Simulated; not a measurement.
# Ni4Ta4B7Si, PBE +U: a self-consistent calculation at fixed positions

Program: an electronic-structure code (development build), plane waves with its own PAW datasets. The cell is a crystal's, with a point defect. It was generated, and needn't be a real material.

## Input

Lengths are in Å, energies in eV and positions fractional. Keys for the starting density, mixing and convergence are left out.

```yaml
crystal:
  lattice:
    - [6.193158, -0.053699, 0.067113]
    - [-0.027592, 3.213538, -0.073492]
    - [0.090777, -0.193462, 8.309634]
  atoms:
    - { symbol: Ni, position: [0.005865, 0.264432, 0.623173], spin: 2.0 }
    - { symbol: Ni, position: [0.498341, 0.722825, 0.101793], spin: 2.0 }
    - { symbol: Ni, position: [0.509203, 0.225537, 0.86712], spin: 2.0 }
    - { symbol: Ni, position: [0.013329, 0.735154, 0.377588], spin: 2.0 }
    - { symbol: Ta, position: [0.132403, 0.227744, 0.134465] }
    - { symbol: Ta, position: [0.383319, 0.710438, 0.636092] }
    - { symbol: Ta, position: [0.623719, 0.262171, 0.36643] }
    - { symbol: Ta, position: [0.872276, 0.750277, 0.87007] }
    - { symbol: B, position: [0.173679, 0.309007, 0.8362] }
    - { symbol: Si, position: [0.316074, 0.702986, 0.330099] }
    - { symbol: B, position: [0.672311, 0.272082, 0.662104] }
    - { symbol: B, position: [0.832104, 0.77793, 0.149409] }
    - { symbol: B, position: [0.261867, 0.274685, 0.382989] }
    - { symbol: B, position: [0.245037, 0.758625, 0.901631] }
    - { symbol: B, position: [0.712628, 0.245435, 0.094708] }
    - { symbol: B, position: [0.762151, 0.7552, 0.606926] }
kpoints:
  mp_grid: { grid: [3, 6, 2], shift: [0.0, 0.0, 0.0] }
magnetization:
  spin_polarized: true
scf:
  occupations: { method: fermi_dirac }
hamiltonian:
  pseudopotentials: { kind: paw }
  xc: pbe
  hubbard:
    sites: [{ species: Ni, l: d, u_eff: 3.43 }]
    projectors: all-electron-ortho-atomic
basis:
  ecutwfc: 420
```

## Result

- Free energy: -64809.8614 eV per cell, -4050.6163 eV per atom (its zero depends on the PAW datasets)
- Energy extrapolated to zero smearing: -64809.7636 eV per cell
- Valence electrons: 149
- k-points at the start of the run: 20
- Spin: collinear, with every site's spin moment under 0.01 μB

Electrons near each atom are the smooth valence density's integral over a sphere (radii in Å: Ni 1.38, Ta 1.40, B 1.15, Si 1.40). The spheres may overlap, only waves up to 11 Å⁻¹ are summed, and the values aren't ionic charges.

| Atom | Electrons |
|---|---|
| Ni 1 | 18.23 |
| Ni 2 | 18.45 |
| Ni 3 | 18.40 |
| Ni 4 | 18.46 |
| Ta 5 | 11.43 |
| Ta 6 | 11.38 |
| Ta 7 | 11.40 |
| Ta 8 | 11.34 |
| B 9 | 3.33 |
| Si 10 | 6.04 |
| B 11 | 3.37 |
| B 12 | 3.17 |
| B 13 | 3.87 |
| B 14 | 3.30 |
| B 15 | 3.18 |
| B 16 | 3.21 |

Long-wave Fourier components of the smooth valence density, as its integral over the cell times exp(-iG·r), in electrons:

| h k l | d, Å | Re | Im |
|---|---|---|---|
| 0 0 1 | 8.302 | 1.21 | 1.81 |
| 1 0 0 | 6.191 | -1.50 | -1.81 |
| 1 0 1 | 5.014 | -29.0 | -0.18 |
| 1 0 -1 | 4.913 | -23.6 | 3.67 |
| 0 0 2 | 4.151 | -1.65 | 0.71 |
| 1 0 2 | 3.482 | -11.4 | 1.02 |
| 1 0 -2 | 3.414 | 8.25 | 0.90 |
| 0 1 0 | 3.211 | -5.23 | -0.37 |
| 2 0 0 | 3.096 | 46.3 | -5.27 |
| 0 1 -1 | 3.042 | -14.9 | 1.29 |
| 0 1 1 | 2.949 | 22.6 | 3.54 |
| 2 0 1 | 2.921 | -15.6 | 3.87 |
| 2 0 -1 | 2.881 | 14.4 | -1.43 |
| 1 -1 0 | 2.870 | -0.65 | 0.43 |

This state isn't known to be the ground state.
